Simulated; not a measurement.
# PtCoF6, r2SCAN +U: a self-consistent calculation at fixed positions

Program: an electronic-structure code (development build), plane waves with its own PAW datasets. The cell is strained, with displaced atoms. It was generated, and needn't be a real material.

## Input

Lengths are in Å, energies in eV and positions fractional. Keys for the starting density, mixing and convergence are left out.

```yaml
crystal:
  lattice:
    - [4.942105, 0.002555, -0.014414]
    - [-2.46884, 4.211927, -0.001918]
    - [-0.014746, -2.8185, 4.542879]
  atoms:
    - { symbol: Pt, position: [0.005027, 0.012378, 0.001507] }
    - { symbol: Co, position: [0.500315, 0.004525, 0.486344] }
    - { symbol: F, position: [0.256244, 0.902496, 0.777542] }
    - { symbol: F, position: [0.848645, 0.108342, 0.775083] }
    - { symbol: F, position: [0.620897, 0.494887, 0.740765] }
    - { symbol: F, position: [0.781134, 0.143062, 0.248887] }
    - { symbol: F, position: [0.109509, 0.890922, 0.239411] }
    - { symbol: F, position: [0.350901, 0.478222, 0.248109] }
kpoints:
  mp_grid: { grid: [5, 5, 4], shift: [0.0, 0.0, 0.0] }
magnetization:
  spin_polarized: true
scf:
  occupations: { method: fermi_dirac }
hamiltonian:
  pseudopotentials: { kind: paw }
  xc: r2scan
  hubbard: { projectors: atomic, sites: [{ species: Co, l: d, u_eff: 6.84 }] }
basis:
  ecutwfc: 500
```

## Result

- Free energy: -22521.1118 eV per cell, -2815.1390 eV per atom (its zero depends on the PAW datasets)
- Energy extrapolated to zero smearing: -22521.1118 eV per cell
- Valence electrons: 77
- k-points at the start of the run: 51
- Spin: collinear
- Total spin moment of the cell: about 3.0 μB

Electrons near each atom are the smooth valence density's integral over a sphere (radii in Å: Pt 1.40, Co 1.39, F 0.96). The spheres may overlap, only waves up to 11 Å⁻¹ are summed, and the values aren't ionic charges. The spin moments are the program's own, from other spheres that don't overlap.

| Atom | Electrons | Spin moment, μB |
|---|---|---|
| Pt 1 | 18.89 | 0.02 |
| Co 2 | 16.71 | 2.60 |
| F 3 | 6.85 | 0.01 |
| F 4 | 6.92 | 0.01 |
| F 5 | 6.81 | 0.02 |
| F 6 | 6.86 | 0.01 |
| F 7 | 6.89 | 0.02 |
| F 8 | 6.90 | 0.01 |

Eigenvalues of the Hubbard occupation matrices (spin up; spin down):

- Co 2 3d: 0.99 0.99 1.00 1.00 1.00; 0.04 0.10 0.12 1.00 1.00

Long-wave Fourier components of the smooth valence density, as the integral over the cell of the density times exp(-iG·r), in electrons:

| h k l | d, Å | Re | Im |
|---|---|---|---|
| 0 0 1 | 4.537 | 1.76 | -1.47 |
| 1 -1 0 | 4.070 | 0.89 | 0.14 |
| 1 0 0 | 4.061 | 0.34 | -0.09 |
| 0 1 -1 | 4.030 | 2.67 | -0.10 |
| 1 0 -1 | 3.626 | 32.2 | 1.15 |
| 1 -1 1 | 3.607 | 30.5 | 0.80 |
| 0 1 0 | 3.575 | 31.2 | -3.53 |
| 1 -1 -1 | 2.663 | 15.2 | 0.89 |
| 0 1 -2 | 2.653 | 15.8 | -3.74 |
| 1 0 1 | 2.651 | 17.0 | -2.91 |
| 2 -1 0 | 2.471 | 6.20 | -0.49 |
| 1 1 -1 | 2.443 | 8.57 | -1.76 |
| 1 -2 1 | 2.441 | 5.21 | 2.18 |
| 1 0 -2 | 2.302 | -3.70 | 0.73 |

This state isn't known to be the ground state.
